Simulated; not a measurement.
# Cu2MgSnSe4, PBE: a self-consistent calculation at fixed positions

Program: an electronic-structure code (development build), plane waves with its own PAW datasets. The cell is a known structure type with other elements put in, at an estimated volume. It was generated, and needn't be a real material.

## Input

Lengths are in Å, energies in eV and positions fractional. Keys for the starting density, mixing and convergence are left out.

```yaml
crystal:
  lattice:
    - [0.0, 5.767606, 0.0]
    - [5.767606, 0.0, 0.0]
    - [2.883803, 2.883803, -5.75763]
  atoms:
    - { symbol: Cu, position: [0.0, 0.0, 0.0] }
    - { symbol: Cu, position: [0.75, 0.25, 0.5] }
    - { symbol: Mg, position: [0.25, 0.75, 0.5] }
    - { symbol: Sn, position: [0.5, 0.5, 0.0] }
    - { symbol: Se, position: [0.37161, 0.88441, 0.74358] }
    - { symbol: Se, position: [0.11559, 0.11519, 0.25642] }
    - { symbol: Se, position: [0.88481, 0.37201, 0.74358] }
    - { symbol: Se, position: [0.62799, 0.62839, 0.25642] }
kpoints:
  mp_grid: { grid: [4, 4, 3], shift: [0.5, 0.5, 0.5] }
magnetization:
  spin_polarized: true
  magnetic_field: 3.21
scf:
  occupations: { method: fermi_dirac, width: 0.0643 }
hamiltonian:
  pseudopotentials: { kind: paw }
  xc: pbe
basis:
  ecutwfc: 420
```

## Result

- Free energy: -43078.5400 eV per cell, -5384.8175 eV per atom (its zero depends on the PAW datasets)
- Energy extrapolated to zero smearing: -43078.5398 eV per cell
- Valence electrons: 126
- k-points at the start of the run: 24
- Spin: collinear, with every site's spin moment under 0.01 μB

Electrons near each atom are the smooth valence density's integral over a sphere (radii in Å: Cu 1.40, Mg 1.40, Sn 1.40, Se 1.40). The spheres may overlap, only waves up to 11 Å⁻¹ are summed, and the values aren't ionic charges.

| Atom | Electrons |
|---|---|
| Cu 1 | 18.47 |
| Cu 2 | 18.46 |
| Mg 3 | 9.19 |
| Sn 4 | 12.26 |
| Se 5 | 15.12 |
| Se 6 | 15.12 |
| Se 7 | 15.12 |
| Se 8 | 15.12 |

Long-wave Fourier components of the smooth valence density, as its integral over the cell times exp(-iG·r), in electrons:

| h k l | d, Å | Re | Im |
|---|---|---|---|
| 0 0 1 | 5.758 | 0.59 | 0.00 |
| 0 1 0 | 5.157 | 7.56 | -8.60 |
| 0 1 1 | 5.157 | 7.56 | 8.60 |
| 1 0 0 | 5.157 | 7.56 | 8.60 |
| 1 0 1 | 5.157 | 7.56 | -8.60 |
| 1 1 1 | 4.078 | 2.02 | 0.00 |
| 1 -1 0 | 4.078 | 2.02 | 0.00 |
| 1 1 0 | 3.328 | 46.6 | -46.4 |
| 1 1 2 | 3.328 | 46.6 | 46.4 |
| 1 -1 1 | 3.328 | 46.6 | -46.4 |
| 1 -1 -1 | 3.328 | 46.6 | 46.4 |
| 0 1 2 | 3.196 | 5.19 | -7.75 |
| 0 1 -1 | 3.196 | 5.19 | 7.75 |
| 1 0 2 | 3.196 | 5.19 | 7.75 |

This state isn't known to be the ground state.
